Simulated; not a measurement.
# Sr2H4I2Ca2Br2, r2SCAN: a self-consistent calculation at fixed positions

Program: an electronic-structure code (development build), plane waves with its own PAW datasets. The cell is a stack of two films. It was generated, and needn't be a real material.

## Input

Lengths are in Å, energies in eV and positions fractional. Keys for the starting density, mixing and convergence are left out.

```yaml
crystal:
  lattice:
    - [7.885457, -0.202184, -0.230876]
    - [0.101691, -4.150681, 0.036554]
    - [-0.249361, -0.078495, 9.134638]
  atoms:
    - { symbol: Sr, position: [0.605383, 0.501368, 0.133565] }
    - { symbol: Sr, position: [0.194615, 0.004211, 0.411982] }
    - { symbol: H, position: [0.385729, 0.999121, 0.121813] }
    - { symbol: H, position: [0.430808, 0.411175, 0.425994] }
    - { symbol: I, position: [0.092884, 0.432759, 0.171002] }
    - { symbol: I, position: [0.726375, 0.054135, 0.410836] }
    - { symbol: Ca, position: [0.3981, 0.995997, 0.661787] }
    - { symbol: Ca, position: [0.124537, 0.558127, 0.857834] }
    - { symbol: H, position: [0.220818, 0.555105, 0.673543] }
    - { symbol: H, position: [0.245539, 0.053534, 0.866929] }
    - { symbol: Br, position: [0.935046, 0.004577, 0.702337] }
    - { symbol: Br, position: [0.580054, 0.569208, 0.855884] }
kpoints:
  mp_grid: { grid: [3, 4, 2], shift: [0.5, 0.5, 0.0] }
magnetization:
  spin_polarized: false
scf:
  occupations: { method: cold, width: 0.0458 }
  lower_state_search: "off"
hamiltonian:
  pseudopotentials: { kind: paw }
  xc: r2scan
basis:
  ecutwfc: 500
```

## Result

- Free energy: -31468.9538 eV per cell, -2622.4128 eV per atom (its zero depends on the PAW datasets)
- Energy extrapolated to zero smearing: -31468.9538 eV per cell
- Valence electrons: 92
- k-points at the start of the run: 12
- Spin: not polarised

Electrons near each atom are the smooth valence density's integral over a sphere (radii in Å: Sr 1.40, H 0.66, I 1.40, Ca 1.40, Br 1.40). The spheres may overlap, only waves up to 11 Å⁻¹ are summed, and the values aren't ionic charges.

| Atom | Electrons |
|---|---|
| Sr 1 | 8.06 |
| Sr 2 | 8.04 |
| H 3 | 0.60 |
| H 4 | 0.59 |
| I 5 | 15.23 |
| I 6 | 15.16 |
| Ca 7 | 8.40 |
| Ca 8 | 8.56 |
| H 9 | 0.69 |
| H 10 | 0.67 |
| Br 11 | 6.18 |
| Br 12 | 6.24 |

Long-wave Fourier components of the smooth valence density, as its integral over the cell times exp(-iG·r), in electrons:

| h k l | d, Å | Re | Im |
|---|---|---|---|
| 0 0 1 | 9.122 | -4.53 | -7.31 |
| 1 0 0 | 7.869 | 4.83 | -5.08 |
| 1 0 -1 | 6.134 | -1.77 | -2.21 |
| 1 0 1 | 5.797 | 9.66 | -12.5 |
| 0 0 2 | 4.561 | -9.50 | 2.86 |
| 0 1 0 | 4.146 | 1.45 | -5.60 |
| 1 0 -2 | 4.048 | 1.38 | 7.68 |
| 2 0 0 | 3.934 | -4.05 | -24.1 |
| 1 0 2 | 3.852 | -14.8 | 7.20 |
| 0 1 1 | 3.803 | -42.2 | 10.1 |
| 1 1 0 | 3.748 | -5.24 | 4.95 |
| 0 1 -1 | 3.747 | -21.7 | -2.43 |
| 2 0 -1 | 3.690 | 32.1 | -20.2 |
| 1 -1 0 | 3.594 | -8.90 | 11.1 |

This state isn't known to be the ground state.
